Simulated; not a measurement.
# Ni4As4S4Pt, a composed functional: a self-consistent calculation at fixed positions

Program: an electronic-structure code (development build), plane waves with its own PAW datasets. The cell is a crystal's, with a point defect. It was generated, and needn't be a real material.

## Input

Lengths are in Å, energies in eV and positions fractional. Keys for the starting density, mixing and convergence are left out.

```yaml
crystal:
  lattice:
    - [5.981426, -0.036817, 0.007745]
    - [-0.036817, 6.051812, 0.179985]
    - [0.007745, 0.179985, 5.969458]
  atoms:
    - { symbol: Ni, position: [0.995281, 0.037306, 0.025576], spin: 2.0 }
    - { symbol: Ni, position: [0.495056, 0.99131, 0.521301], spin: 2.0 }
    - { symbol: Ni, position: [0.486056, 0.505072, 0.981674], spin: 2.0 }
    - { symbol: Ni, position: [0.962303, 0.507296, 0.50246], spin: 2.0 }
    - { symbol: As, position: [0.674089, 0.638395, 0.630076] }
    - { symbol: As, position: [0.843375, 0.402014, 0.13544] }
    - { symbol: As, position: [0.130827, 0.870712, 0.381996] }
    - { symbol: As, position: [0.360644, 0.093034, 0.895113] }
    - { symbol: S, position: [0.397459, 0.398951, 0.347123] }
    - { symbol: S, position: [0.127679, 0.666843, 0.885873] }
    - { symbol: S, position: [0.869417, 0.120906, 0.605831] }
    - { symbol: S, position: [0.618621, 0.90716, 0.188668] }
    - { symbol: Pt, position: [0.202496, 0.322069, 0.125979] }
kpoints:
  mp_grid: { grid: [3, 3, 3], shift: [0.0, 0.5, 0.0] }
magnetization:
  spin_polarized: true
scf:
  occupations: { method: fermi_dirac, width: 0.0779 }
hamiltonian:
  pseudopotentials: { kind: paw }
  xc: { exchange: { pbe: 0.49, rpbe: 0.51 }, correlation: pbesol }
basis:
  ecutwfc: 420
```

## Result

- Free energy: -59016.2898 eV per cell, -4539.7146 eV per atom (its zero depends on the PAW datasets)
- Energy extrapolated to zero smearing: -59016.2158 eV per cell
- Valence electrons: 174
- k-points at the start of the run: 14
- Spin: collinear, with every site's spin moment under 0.01 μB

Electrons near each atom are the smooth valence density's integral over a sphere (radii in Å: Ni 1.38, As 1.40, S 1.32, Pt 1.40). The spheres may overlap, only waves up to 11 Å⁻¹ are summed, and the values aren't ionic charges.

| Atom | Electrons |
|---|---|
| Ni 1 | 18.01 |
| Ni 2 | 17.78 |
| Ni 3 | 18.14 |
| Ni 4 | 17.91 |
| As 5 | 14.17 |
| As 6 | 14.34 |
| As 7 | 13.89 |
| As 8 | 14.32 |
| S 9 | 6.43 |
| S 10 | 5.27 |
| S 11 | 5.22 |
| S 12 | 5.28 |
| Pt 13 | 18.50 |

Long-wave Fourier components of the smooth valence density, as its integral over the cell times exp(-iG·r), in electrons:

| h k l | d, Å | Re | Im |
|---|---|---|---|
| 0 1 0 | 6.043 | -5.25 | -10.3 |
| 1 0 0 | 5.981 | 5.19 | -9.08 |
| 0 0 1 | 5.961 | 10.0 | -12.8 |
| 0 1 1 | 4.377 | -16.8 | -24.9 |
| 1 -1 0 | 4.278 | 7.68 | -12.7 |
| 1 0 1 | 4.229 | -9.19 | -36.2 |
| 1 1 0 | 4.225 | -15.0 | -22.6 |
| 1 0 -1 | 4.216 | 8.79 | 2.60 |
| 0 1 -1 | 4.122 | 7.29 | -32.7 |
| 1 -1 -1 | 3.543 | 38.1 | 9.72 |
| 1 1 1 | 3.521 | 34.5 | -5.21 |
| 1 -1 1 | 3.411 | 49.3 | 13.6 |
| 1 1 -1 | 3.378 | 28.8 | 7.52 |
| 0 2 0 | 3.022 | 51.8 | 2.03 |

This state isn't known to be the ground state.
